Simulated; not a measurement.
# Br2Pr2O2, LDA +U: a self-consistent calculation at fixed positions

Program: an electronic-structure code (development build), plane waves with its own PAW datasets. The cell is a known structure type with other elements put in, at an estimated volume. It was generated, and needn't be a real material.

## Input

Lengths are in Å, energies in eV and positions fractional. Keys for the starting density, mixing and convergence are left out.

```yaml
crystal:
  lattice:
    - [3.937595, 0.0, 0.0]
    - [0.0, 3.937595, 0.0]
    - [0.0, 0.0, 8.644669]
  atoms:
    - { symbol: Br, position: [0.0, 0.5, 0.67] }
    - { symbol: Br, position: [0.5, 0.0, 0.33] }
    - { symbol: Pr, position: [0.0, 0.5, 0.133] }
    - { symbol: Pr, position: [0.5, 0.0, 0.867] }
    - { symbol: O, position: [0.0, 0.0, 0.0] }
    - { symbol: O, position: [0.5, 0.5, 0.0] }
kpoints:
  mp_grid: { grid: [5, 5, 2], shift: [0.5, 0.5, 0.0] }
magnetization:
  spin_polarized: true
scf:
  occupations: { method: fermi_dirac, width: 0.0881 }
hamiltonian:
  pseudopotentials: { kind: paw }
  xc: lda
  hubbard:
    projectors: all-electron-ortho-atomic
    sites: [{ species: Pr, l: f, u_eff: 5.87 }]
    double_counting: amf
basis:
  ecutwfc: 420
```

## Result

- Free energy: -20022.5810 eV per cell, -3337.0968 eV per atom (its zero depends on the PAW datasets)
- Energy extrapolated to zero smearing: -20022.5810 eV per cell
- Valence electrons: 52
- k-points at the start of the run: 26 (the crystal's symmetry wasn't imposed)
- Spin: collinear, with every site's spin moment under 0.01 μB

Electrons near each atom are the smooth valence density's integral over a sphere (radii in Å: Br 1.40, Pr 1.40, O 0.95). The spheres may overlap, only waves up to 11 Å⁻¹ are summed, and the values aren't ionic charges.

| Atom | Electrons |
|---|---|
| Br 1 | 6.06 |
| Br 2 | 6.06 |
| Pr 3 | 10.55 |
| Pr 4 | 10.55 |
| O 5 | 5.74 |
| O 6 | 5.74 |

Long-wave Fourier components of the smooth valence density, as its integral over the cell times exp(-iG·r), in electrons:

| h k l | d, Å | Re | Im |
|---|---|---|---|
| 0 0 1 | 8.645 | 20.9 | 0.00 |
| 0 0 2 | 4.322 | 4.13 | 0.00 |
| 0 1 1 | 3.583 | 0.00 | 3.63 |
| 0 1 -1 | 3.583 | 0.00 | -3.63 |
| 1 0 1 | 3.583 | 0.00 | -3.63 |
| 1 0 -1 | 3.583 | 0.00 | 3.63 |
| 0 1 2 | 2.911 | 0.00 | 15.4 |
| 0 1 -2 | 2.911 | 0.00 | -15.4 |
| 1 0 2 | 2.911 | 0.00 | -15.4 |
| 1 0 -2 | 2.911 | 0.00 | 15.4 |
| 0 0 3 | 2.882 | 5.40 | 0.00 |
| 1 1 0 | 2.784 | -6.38 | 0.00 |
| 1 -1 0 | 2.784 | -6.38 | 0.00 |
| 1 1 1 | 2.650 | 4.07 | 0.00 |

This state isn't known to be the ground state. An open f shell has many self-consistent states, and a run often ends in a higher one.
